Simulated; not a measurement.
# Cs2La2Zn2Te6, revPBE: a self-consistent calculation at fixed positions

Program: an electronic-structure code (development build), plane waves with its own PAW datasets. The cell is a known structure type with other elements put in, then strained and with its atoms displaced. It was generated, and needn't be a real material.

## Input

Lengths are in Å, energies in eV and positions fractional. Keys for the starting density, mixing and convergence are left out.

```yaml
crystal:
  lattice:
    - [4.320996, -0.06051, 0.023192]
    - [2.276414, -8.331421, 0.145347]
    - [-0.061347, 0.184687, -11.437087]
  atoms:
    - { symbol: Cs, position: [0.751592, 0.51231, 0.753392] }
    - { symbol: Cs, position: [0.267675, 0.488305, 0.243853] }
    - { symbol: La, position: [0.989122, 0.002224, 0.995424] }
    - { symbol: La, position: [0.99741, 0.987463, 0.503689] }
    - { symbol: Zn, position: [0.448728, 0.083669, 0.746127] }
    - { symbol: Zn, position: [0.523756, 0.919562, 0.254423] }
    - { symbol: Te, position: [0.368988, 0.247989, 0.951169] }
    - { symbol: Te, position: [0.619273, 0.757453, 0.44525] }
    - { symbol: Te, position: [0.632297, 0.747502, 0.051879] }
    - { symbol: Te, position: [0.369337, 0.238544, 0.552741] }
    - { symbol: Te, position: [0.054771, 0.88068, 0.746793] }
    - { symbol: Te, position: [0.934945, 0.108681, 0.250921] }
kpoints:
  mp_grid: { grid: [4, 2, 2], shift: [0.5, 0.0, 0.0] }
magnetization:
  spin_polarized: false
scf:
  occupations: { method: fermi_dirac }
  lower_state_search: "off"
hamiltonian:
  pseudopotentials: { kind: paw }
  xc: revpbe
basis:
  ecutwfc: 420
```

## Result

- Free energy: -72444.6625 eV per cell, -6037.0552 eV per atom (its zero depends on the PAW datasets)
- Energy extrapolated to zero smearing: -72444.6624 eV per cell
- Valence electrons: 160
- k-points at the start of the run: 8
- Spin: not polarised

Electrons near each atom are the smooth valence density's integral over a sphere (radii in Å: Cs 1.40, La 1.40, Zn 1.40, Te 1.40). The spheres may overlap, only waves up to 11 Å⁻¹ are summed, and the values aren't ionic charges.

| Atom | Electrons |
|---|---|
| Cs 1 | 6.71 |
| Cs 2 | 6.71 |
| La 3 | 8.33 |
| La 4 | 8.38 |
| Zn 5 | 11.25 |
| Zn 6 | 11.28 |
| Te 7 | 14.26 |
| Te 8 | 14.32 |
| Te 9 | 14.24 |
| Te 10 | 14.28 |
| Te 11 | 14.31 |
| Te 12 | 14.30 |

Long-wave Fourier components of the smooth valence density, as the integral over the cell of the density times exp(-iG·r), in electrons:

| h k l | d, Å | Re | Im |
|---|---|---|---|
| 0 0 1 | 11.432 | -0.30 | 0.05 |
| 0 1 0 | 8.296 | 47.3 | 1.21 |
| 0 1 -1 | 6.819 | -12.3 | -0.93 |
| 0 1 1 | 6.614 | 6.63 | -1.03 |
| 0 0 2 | 5.716 | -1.77 | -0.62 |
| 0 1 -2 | 4.779 | -9.62 | -0.57 |
| 0 1 2 | 4.638 | -11.7 | -0.38 |
| 1 1 0 | 4.209 | -19.4 | -0.05 |
| 1 0 0 | 4.152 | -17.8 | -0.88 |
| 0 2 0 | 4.148 | -12.3 | -0.49 |
| 1 1 -1 | 3.973 | 14.1 | 1.68 |
| 0 2 -1 | 3.940 | 4.04 | -0.16 |
| 1 1 1 | 3.927 | -13.4 | -0.77 |
| 1 0 -1 | 3.905 | -13.8 | -1.00 |

This state isn't known to be the ground state.
